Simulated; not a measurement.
# P2O7Cu2, r2SCAN: a self-consistent calculation at fixed positions

Program: an electronic-structure code (development build), plane waves with its own PAW datasets. The cell matches entry 1538528 of the Crystallography Open Database, at 1.035 times its volume per atom.

## Input

Lengths are in Å, energies in eV and positions fractional. Keys for the starting density, mixing and convergence are left out.

```yaml
crystal:
  lattice:
    - [3.452539, 4.105421, 0.0]
    - [3.452539, -4.105421, 0.0]
    - [1.495379, 0.0, -4.380107]
  atoms:
    - { symbol: P, position: [0.1998, 0.1998, 0.0883] }
    - { symbol: P, position: [0.8002, 0.8002, 0.9117] }
    - { symbol: O, position: [0.0, 0.0, 0.0] }
    - { symbol: O, position: [0.3568, 0.0502, 0.2708] }
    - { symbol: O, position: [0.9498, 0.6432, 0.7292] }
    - { symbol: O, position: [0.6432, 0.9498, 0.7292] }
    - { symbol: O, position: [0.0502, 0.3568, 0.2708] }
    - { symbol: O, position: [0.3759, 0.3759, 0.7839] }
    - { symbol: O, position: [0.6241, 0.6241, 0.2161] }
    - { symbol: Cu, position: [0.3122, 0.6878, 0.5] }
    - { symbol: Cu, position: [0.6878, 0.3122, 0.5] }
kpoints:
  mp_grid: { grid: [4, 4, 4], shift: [0.0, 0.0, 0.5] }
magnetization:
  spin_polarized: false
scf:
  occupations: { method: gaussian, width: 0.0904 }
  lower_state_search: "off"
hamiltonian:
  pseudopotentials: { kind: paw }
  xc: r2scan
basis:
  ecutwfc: 500
```

## Result

- Free energy: -18761.6251 eV per cell, -1705.6023 eV per atom (its zero depends on the PAW datasets)
- Energy extrapolated to zero smearing: -18761.6050 eV per cell
- Valence electrons: 90
- k-points at the start of the run: 20
- Spin: not polarised

Electrons near each atom are the smooth valence density's integral over a sphere (radii in Å: P 1.39, O 0.95, Cu 1.40). The spheres may overlap, only waves up to 11 Å⁻¹ are summed, and the values aren't ionic charges.

| Atom | Electrons |
|---|---|
| P 1 | 9.79 |
| P 2 | 9.79 |
| O 3 | 6.13 |
| O 4 | 5.92 |
| O 5 | 5.92 |
| O 6 | 5.92 |
| O 7 | 5.92 |
| O 8 | 5.94 |
| O 9 | 5.94 |
| Cu 10 | 18.63 |
| Cu 11 | 18.63 |

Long-wave Fourier components of the smooth valence density, as its integral over the cell times exp(-iG·r), in electrons:

| h k l | d, Å | Re | Im |
|---|---|---|---|
| 0 1 0 | 5.113 | -9.69 | 0.00 |
| 1 0 0 | 5.113 | -9.69 | 0.00 |
| 0 0 1 | 4.380 | -23.4 | 0.00 |
| 1 -1 0 | 4.105 | -9.59 | 0.00 |
| 0 1 1 | 3.841 | 9.87 | 0.00 |
| 1 0 1 | 3.841 | 9.87 | 0.00 |
| 1 1 0 | 3.267 | 16.0 | 0.00 |
| 1 1 1 | 3.152 | -45.2 | 0.00 |
| 1 -1 1 | 2.995 | 30.1 | 0.00 |
| 1 -1 -1 | 2.995 | 30.1 | 0.00 |
| 0 1 -1 | 2.975 | 19.5 | 0.00 |
| 1 0 -1 | 2.975 | 19.5 | 0.00 |
| 0 2 0 | 2.557 | -11.9 | 0.00 |
| 2 0 0 | 2.557 | -11.9 | 0.00 |

This state isn't known to be the ground state.
